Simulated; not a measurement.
# CrN, PBE with spin-orbit coupling: a self-consistent calculation at fixed positions

Program: an electronic-structure code (development build), plane waves with its own PAW datasets. The cell is strained, with displaced atoms. It was generated, and needn't be a real material.

## Input

Lengths are in Å, energies in eV and positions fractional. Keys for the starting density, mixing and convergence are left out.

```yaml
crystal:
  lattice:
    - [0.056467, 2.08745, 2.085793]
    - [2.128178, -0.005469, 2.147729]
    - [2.095718, 2.116926, 0.026992]
  atoms:
    - { symbol: Cr, position: [0.084579, 0.952749, 0.938318], spin: 3, spin_axis: [0.73706, -0.67386, 0.05156] }
    - { symbol: "N", position: [0.517706, 0.513903, 0.544967] }
kpoints:
  mp_grid: { grid: [7, 7, 7], shift: [0.5, 0.0, 0.5] }
magnetization:
  noncollinear: true
  spin_orbit: true
scf:
  occupations: { method: fermi_dirac }
hamiltonian:
  pseudopotentials: { kind: paw_fr }
  xc: pbe
basis:
  ecutwfc: 420
```

## Result

- Free energy: -3762.1677 eV per cell, -1881.0838 eV per atom (its zero depends on the PAW datasets)
- Energy extrapolated to zero smearing: -3762.1377 eV per cell
- Valence electrons: 19
- k-points at the start of the run: 343
- Spin: spinor wavefunctions
- Total spin moment of the cell: about (1.4, -1.3, 0.1) μB

Electrons near each atom are the smooth valence density's integral over a sphere (radii in Å: Cr 1.40, N 1.02). The spheres may overlap, only waves up to 11 Å⁻¹ are summed, and the values aren't ionic charges. The spin moments are the program's own, under a smooth weight round each atom that overlaps its neighbours', so an atom can show some of a neighbour's spin and they needn't add up to the total.

| Atom | Electrons | Spin moment (x, y, z), μB |
|---|---|---|
| Cr 1 | 14.28 | 1.34, -1.23, 0.09 |
| N 2 | 5.07 | 0.26, -0.23, 0.02 |

Long-wave Fourier components of the smooth valence density, as its integral over the cell times exp(-iG·r), in electrons:

| h k l | d, Å | Re | Im |
|---|---|---|---|
| 0 1 0 | 2.460 | 4.94 | 2.65 |
| 1 1 1 | 2.451 | 5.50 | 2.58 |
| 0 0 1 | 2.409 | 4.72 | 3.83 |
| 1 0 0 | 2.365 | 4.07 | -3.70 |
| 1 0 1 | 2.105 | 9.01 | -1.87 |
| 1 1 0 | 2.102 | 9.00 | -2.06 |
| 0 1 1 | 2.082 | 7.40 | 3.56 |
| 1 2 1 | 1.512 | 4.97 | 1.37 |
| 0 1 -1 | 1.500 | 5.53 | -0.20 |
| 1 1 2 | 1.489 | 4.51 | 1.54 |
| 2 1 1 | 1.475 | 4.90 | -2.19 |
| 1 -1 0 | 1.471 | 3.90 | -3.18 |
| 1 0 -1 | 1.449 | 3.48 | -3.16 |
| 1 2 0 | 1.286 | 2.76 | 0.40 |

This state isn't known to be the ground state.
